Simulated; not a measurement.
# Pd3Nd, r2SCAN: a self-consistent calculation at fixed positions

Program: an electronic-structure code (development build), plane waves with its own PAW datasets. The cell is strained, with displaced atoms. It was generated, and needn't be a real material.

## Input

Lengths are in Å, energies in eV and positions fractional. Keys for the starting density, mixing and convergence are left out.

```yaml
crystal:
  lattice:
    - [4.112227, 0.015836, -0.057502]
    - [0.015836, 4.179517, 0.01472]
    - [-0.057502, 0.01472, 4.119646]
  atoms:
    - { symbol: Pd, position: [0.008323, 0.504672, 0.443682], spin: 1.0 }
    - { symbol: Pd, position: [0.504081, 0.971948, 0.513983], spin: 1.0 }
    - { symbol: Pd, position: [0.525867, 0.501147, 0.990997], spin: 1.0 }
    - { symbol: Nd, position: [0.006489, 0.976598, 0.975108], spin: 3.0 }
kpoints:
  mp_grid: { grid: [5, 4, 5], shift: [0.5, 0.5, 0.0] }
magnetization:
  spin_polarized: true
scf:
  occupations: { method: fermi_dirac, width: 0.0271 }
hamiltonian:
  pseudopotentials: { kind: paw }
  xc: r2scan
basis:
  ecutwfc: 500
```

## Result

- Free energy: -28305.5277 eV per cell, -7076.3819 eV per atom (its zero depends on the PAW datasets)
- Energy extrapolated to zero smearing: -28305.5270 eV per cell
- Valence electrons: 68
- k-points at the start of the run: 50
- Spin: collinear
- Total spin moment of the cell: about 3.0 μB

Electrons near each atom are the smooth valence density's integral over a sphere (radii in Å: Pd 1.40, Nd 1.40). The spheres may overlap, only waves up to 11 Å⁻¹ are summed, and the values aren't ionic charges. The spin moments are the program's own, from other spheres that don't overlap.

| Atom | Electrons | Spin moment, μB |
|---|---|---|
| Pd 1 | 17.39 | -0.03 |
| Pd 2 | 17.39 | -0.03 |
| Pd 3 | 17.39 | -0.03 |
| Nd 4 | 11.71 | 3.00 |

Long-wave Fourier components of the smooth valence density, as its integral over the cell times exp(-iG·r), in electrons:

| h k l | d, Å | Re | Im |
|---|---|---|---|
| 0 1 0 | 4.179 | -5.53 | 4.38 |
| 0 0 1 | 4.118 | -4.39 | -1.47 |
| 1 0 0 | 4.111 | -5.07 | 1.56 |
| 1 0 -1 | 2.951 | -4.04 | 6.56 |
| 0 1 1 | 2.944 | -5.94 | 4.03 |
| 1 1 0 | 2.942 | -5.17 | -2.04 |
| 0 1 -1 | 2.923 | -5.52 | -6.61 |
| 1 -1 0 | 2.919 | -5.14 | -0.41 |
| 1 0 1 | 2.870 | -4.63 | -2.74 |
| 1 1 -1 | 2.411 | 31.7 | -4.14 |
| 1 -1 -1 | 2.410 | 31.9 | -8.13 |
| 1 1 1 | 2.377 | 32.0 | 3.21 |
| 1 -1 1 | 2.354 | 31.2 | -0.68 |
| 0 2 0 | 2.090 | 26.5 | 3.16 |

This state isn't known to be the ground state. An open f shell has many self-consistent states, and a run often ends in a higher one.
